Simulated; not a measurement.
# Ga2Ag2, a composed functional: a self-consistent calculation at fixed positions

Program: an electronic-structure code (development build), plane waves with its own PAW datasets. The cell is strained, with displaced atoms. It was generated, and needn't be a real material.

## Input

Lengths are in Å, energies in eV and positions fractional. Keys for the starting density, mixing and convergence are left out.

```yaml
crystal:
  lattice:
    - [6.465282, 0.077777, 0.027303]
    - [0.038888, 3.199803, 0.017085]
    - [0.013651, 0.017085, 3.226261]
  atoms:
    - { symbol: Ga, position: [0.300206, 0.488805, 0.554365] }
    - { symbol: Ga, position: [0.739543, 0.5196, 0.487629] }
    - { symbol: Ag, position: [0.965681, 0.078351, 0.052455] }
    - { symbol: Ag, position: [0.45706, 0.961257, 0.022606] }
kpoints:
  mp_grid: { grid: [3, 6, 6], shift: [0.0, 0.5, 0.5] }
magnetization:
  spin_polarized: false
scf:
  occupations: { method: fermi_dirac }
  lower_state_search: "off"
hamiltonian:
  pseudopotentials: { kind: paw }
  xc: { exchange: r2scan, correlation: pbe }
basis:
  ecutwfc: 500
```

## Result

- Free energy: -22785.2170 eV per cell, -5696.3043 eV per atom (its zero depends on the PAW datasets)
- Energy extrapolated to zero smearing: -22785.1975 eV per cell
- Valence electrons: 64
- k-points at the start of the run: 54
- Spin: not polarised

Electrons near each atom are the smooth valence density's integral over a sphere (radii in Å: Ga 1.40, Ag 1.40). The spheres may overlap, only waves up to 11 Å⁻¹ are summed, and the values aren't ionic charges.

| Atom | Electrons |
|---|---|
| Ga 1 | 12.24 |
| Ga 2 | 12.07 |
| Ag 3 | 18.14 |
| Ag 4 | 18.38 |

Long-wave Fourier components of the smooth valence density, as its integral over the cell times exp(-iG·r), in electrons:

| h k l | d, Å | Re | Im |
|---|---|---|---|
| 1 0 0 | 6.464 | -4.20 | -0.34 |
| 2 0 0 | 3.232 | 6.45 | 16.8 |
| 0 0 1 | 3.226 | 7.42 | -3.76 |
| 0 1 0 | 3.199 | 5.76 | -2.58 |
| 1 0 1 | 2.896 | 6.75 | -4.75 |
| 1 1 0 | 2.895 | 2.79 | -9.69 |
| 1 0 -1 | 2.877 | -1.09 | 1.48 |
| 1 -1 0 | 2.840 | 2.04 | 7.11 |
| 2 1 0 | 2.301 | 31.1 | 2.41 |
| 2 0 1 | 2.293 | 30.7 | 0.13 |
| 0 1 1 | 2.284 | 31.4 | -8.61 |
| 2 0 -1 | 2.274 | 29.5 | 11.2 |
| 0 1 -1 | 2.260 | 32.9 | 3.60 |
| 2 -1 0 | 2.247 | 28.1 | 7.57 |

This state isn't known to be the ground state.
